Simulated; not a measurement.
# Au5K, a composed functional: a self-consistent calculation at fixed positions

Program: an electronic-structure code (development build), plane waves with its own PAW datasets. The cell is a crystal's, with a point defect. It was generated, and needn't be a real material.

## Input

Lengths are in Å, energies in eV and positions fractional. Keys for the starting density, mixing and convergence are left out.

```yaml
crystal:
  lattice:
    - [2.657497, 4.885079, 0.025399]
    - [-2.88152, 5.014418, 0.044368]
    - [-0.015016, 0.031887, 4.524473]
  atoms:
    - { symbol: Au, position: [0.493591, 0.525387, 0.507954] }
    - { symbol: Au, position: [0.512663, 0.980543, 0.507559] }
    - { symbol: K, position: [0.03507, 0.475363, 0.492078] }
    - { symbol: Au, position: [0.30646, 0.322528, 3.1e-05] }
    - { symbol: Au, position: [0.658649, 0.6824, 0.988658] }
    - { symbol: Au, position: [0.993784, 0.993127, 0.006209] }
kpoints:
  mp_grid: { grid: [4, 4, 4], shift: [0.5, 0.0, 0.0] }
magnetization:
  spin_polarized: false
scf:
  occupations: { method: fermi_dirac, width: 0.04 }
  lower_state_search: "off"
hamiltonian:
  pseudopotentials: { kind: paw }
  xc: { exchange: { pbe: 0.37, b88: 0.63 }, correlation: pbe }
basis:
  ecutwfc: 420
```

## Result

- Free energy: -67413.6834 eV per cell, -11235.6139 eV per atom (its zero depends on the PAW datasets)
- Energy extrapolated to zero smearing: -67413.6791 eV per cell
- Valence electrons: 104
- k-points at the start of the run: 32
- Spin: not polarised

Electrons near each atom are the smooth valence density's integral over a sphere (radii in Å: Au 1.40, K 1.40). The spheres may overlap, only waves up to 11 Å⁻¹ are summed, and the values aren't ionic charges.

| Atom | Electrons |
|---|---|
| Au 1 | 17.84 |
| Au 2 | 17.92 |
| K 3 | 8.33 |
| Au 4 | 17.82 |
| Au 5 | 17.86 |
| Au 6 | 17.58 |

Long-wave Fourier components of the smooth valence density, as its integral over the cell times exp(-iG·r), in electrons:

| h k l | d, Å | Re | Im |
|---|---|---|---|
| 1 1 0 | 4.945 | -10.7 | -2.62 |
| 0 1 0 | 4.927 | -4.47 | 4.22 |
| 1 0 0 | 4.738 | -22.4 | -1.79 |
| 0 0 1 | 4.524 | 8.52 | 1.63 |
| 1 1 1 | 3.361 | 3.55 | 0.62 |
| 0 1 1 | 3.353 | 6.25 | -2.70 |
| 1 1 -1 | 3.315 | 1.66 | 2.00 |
| 0 1 -1 | 3.312 | 8.24 | -1.41 |
| 1 0 1 | 3.274 | 20.4 | -2.56 |
| 1 0 -1 | 3.270 | 22.0 | 2.37 |
| 1 2 0 | 2.891 | 16.1 | 4.85 |
| 2 1 0 | 2.777 | 27.2 | 7.43 |
| 1 -1 0 | 2.767 | 28.0 | 8.68 |
| 2 2 0 | 2.473 | 28.0 | -1.26 |

This state isn't known to be the ground state.
